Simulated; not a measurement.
# Sr2Cl6, a composed functional: a self-consistent calculation at fixed positions

Program: an electronic-structure code (development build), plane waves with its own PAW datasets. The cell is a known structure type with other elements put in, then strained and with its atoms displaced. It was generated, and needn't be a real material.

## Input

Lengths are in Å, energies in eV and positions fractional. Keys for the starting density, mixing and convergence are left out.

```yaml
crystal:
  lattice:
    - [3.819164, 6.694962, 0.114886]
    - [-3.925038, 6.756088, 0.164784]
    - [-0.027618, 0.089371, 4.036903]
  atoms:
    - { symbol: Sr, position: [0.313654, 0.339255, 0.243615] }
    - { symbol: Sr, position: [0.690622, 0.685033, 0.806653] }
    - { symbol: Cl, position: [0.369219, 0.909954, 0.243758] }
    - { symbol: Cl, position: [0.104644, 0.293328, 0.743561] }
    - { symbol: Cl, position: [0.729535, 0.359774, 0.299578] }
    - { symbol: Cl, position: [0.64689, 0.095059, 0.735831] }
    - { symbol: Cl, position: [0.903485, 0.723366, 0.266884] }
    - { symbol: Cl, position: [0.291949, 0.601069, 0.747344] }
kpoints:
  mp_grid: { grid: [3, 3, 5], shift: [0.0, 0.5, 0.0] }
magnetization:
  spin_polarized: false
scf:
  occupations: { method: cold, width: 0.0194 }
  lower_state_search: "off"
hamiltonian:
  pseudopotentials: { kind: paw }
  xc:
    exchange: { pbe: { weight: 1.0, kappa: 1.13, mu: 0.162 } }
    correlation: { pbe: { weight: 1.0, beta: 0.0737 } }
basis:
  ecutwfc: 420
```

## Result

- Free energy: -13435.1411 eV per cell, -1679.3926 eV per atom (its zero depends on the PAW datasets)
- Energy extrapolated to zero smearing: -13435.1410 eV per cell
- Valence electrons: 62
- k-points at the start of the run: 23
- Spin: not polarised

Electrons near each atom are the smooth valence density's integral over a sphere (radii in Å: Sr 1.40, Cl 1.28). The spheres may overlap, only waves up to 11 Å⁻¹ are summed, and the values aren't ionic charges.

| Atom | Electrons |
|---|---|
| Sr 1 | 8.09 |
| Sr 2 | 8.06 |
| Cl 3 | 6.12 |
| Cl 4 | 6.20 |
| Cl 5 | 6.05 |
| Cl 6 | 6.08 |
| Cl 7 | 6.21 |
| Cl 8 | 6.14 |

Long-wave Fourier components of the smooth valence density, as its integral over the cell times exp(-iG·r), in electrons:

| h k l | d, Å | Re | Im |
|---|---|---|---|
| 0 1 0 | 6.754 | -8.79 | -0.52 |
| 1 1 0 | 6.720 | -11.1 | 2.32 |
| 1 0 0 | 6.665 | -6.42 | 0.31 |
| 0 0 1 | 4.034 | -0.07 | -0.17 |
| 1 2 0 | 3.904 | 2.27 | -3.41 |
| 1 -1 0 | 3.872 | 1.94 | 2.12 |
| 2 1 0 | 3.852 | -0.38 | 0.45 |
| 1 1 1 | 3.526 | -1.73 | -1.74 |
| 0 1 1 | 3.514 | -1.99 | 2.01 |
| 1 0 1 | 3.467 | -4.05 | -0.27 |
| 1 0 -1 | 3.436 | 2.06 | -0.12 |
| 0 1 -1 | 3.414 | 1.88 | 2.97 |
| 1 1 -1 | 3.395 | -2.46 | -0.74 |
| 0 2 0 | 3.377 | -9.48 | 1.74 |

This state isn't known to be the ground state.
